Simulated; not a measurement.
# As4Ag4K4, r2SCAN: a self-consistent calculation at fixed positions

Program: an electronic-structure code (development build), plane waves with its own PAW datasets. The cell is a slab in vacuum. It was generated, and needn't be a real material.

## Input

Lengths are in Å, energies in eV and positions fractional. Keys for the starting density, mixing and convergence are left out.

```yaml
crystal:
  lattice:
    - [10.088732, 0.0, 0.0]
    - [-1.143148, -4.503501, 0.0]
    - [0.0, 0.0, 20.025918]
  atoms:
    - { symbol: As, position: [0.137072, 0.929463, 0.120038] }
    - { symbol: As, position: [0.986357, 0.370721, 0.300175] }
    - { symbol: As, position: [0.609295, 0.657673, 0.156215] }
    - { symbol: As, position: [0.437394, 0.114751, 0.3349] }
    - { symbol: Ag, position: [0.718756, 0.731334, 0.028536] }
    - { symbol: Ag, position: [0.555019, 0.143257, 0.216773] }
    - { symbol: Ag, position: [0.190058, 0.462442, 0.058432] }
    - { symbol: Ag, position: [0.020582, 0.898448, 0.238645] }
    - { symbol: K, position: [0.870462, 0.336844, 0.139903] }
    - { symbol: K, position: [0.719579, 0.732122, 0.323512] }
    - { symbol: K, position: [0.460619, 0.095724, 0.045036] }
    - { symbol: K, position: [0.294903, 0.529782, 0.228343] }
kpoints:
  mp_grid: { grid: [2, 4, 1], shift: [0.0, 0.5, 0.0] }
magnetization:
  spin_polarized: false
scf:
  occupations: { method: fermi_dirac }
  lower_state_search: "off"
hamiltonian:
  pseudopotentials: { kind: paw }
  xc: r2scan
basis:
  ecutwfc: 500
```

## Result

- Free energy: -56041.5966 eV per cell, -4670.1331 eV per atom (its zero depends on the PAW datasets)
- Energy extrapolated to zero smearing: -56041.4048 eV per cell
- Valence electrons: 172
- k-points at the start of the run: 4
- Spin: not polarised

Electrons near each atom are the smooth valence density's integral over a sphere (radii in Å: As 1.40, Ag 1.40, K 1.40). The spheres may overlap, only waves up to 11 Å⁻¹ are summed, and the values aren't ionic charges.

| Atom | Electrons |
|---|---|
| As 1 | 13.90 |
| As 2 | 13.82 |
| As 3 | 13.90 |
| As 4 | 13.69 |
| Ag 5 | 17.92 |
| Ag 6 | 18.05 |
| Ag 7 | 17.97 |
| Ag 8 | 18.04 |
| K 9 | 7.85 |
| K 10 | 7.82 |
| K 11 | 7.82 |
| K 12 | 7.84 |

Long-wave Fourier components of the smooth valence density, as the integral over the cell of the density times exp(-iG·r), in electrons:

| h k l | d, Å | Re | Im |
|---|---|---|---|
| 0 0 1 | 20.026 | 59.5 | -123 |
| 0 0 2 | 10.013 | -35.0 | -43.6 |
| 1 0 0 | 9.779 | -2.78 | 2.71 |
| 1 0 1 | 8.787 | 0.59 | -1.05 |
| 1 0 -1 | 8.787 | -0.84 | 0.50 |
| 1 0 2 | 6.996 | -9.87 | -4.54 |
| 1 0 -2 | 6.996 | -0.45 | 1.03 |
| 0 0 3 | 6.675 | 14.2 | -0.18 |
| 1 0 3 | 5.513 | -9.41 | 6.10 |
| 1 0 -3 | 5.513 | 7.89 | -1.69 |
| 0 0 4 | 5.006 | 16.0 | -32.8 |
| 2 0 0 | 4.889 | 17.0 | -34.3 |
| 2 0 1 | 4.750 | -43.2 | -61.7 |
| 2 0 -1 | 4.750 | -2.00 | 0.04 |

This state isn't known to be the ground state.
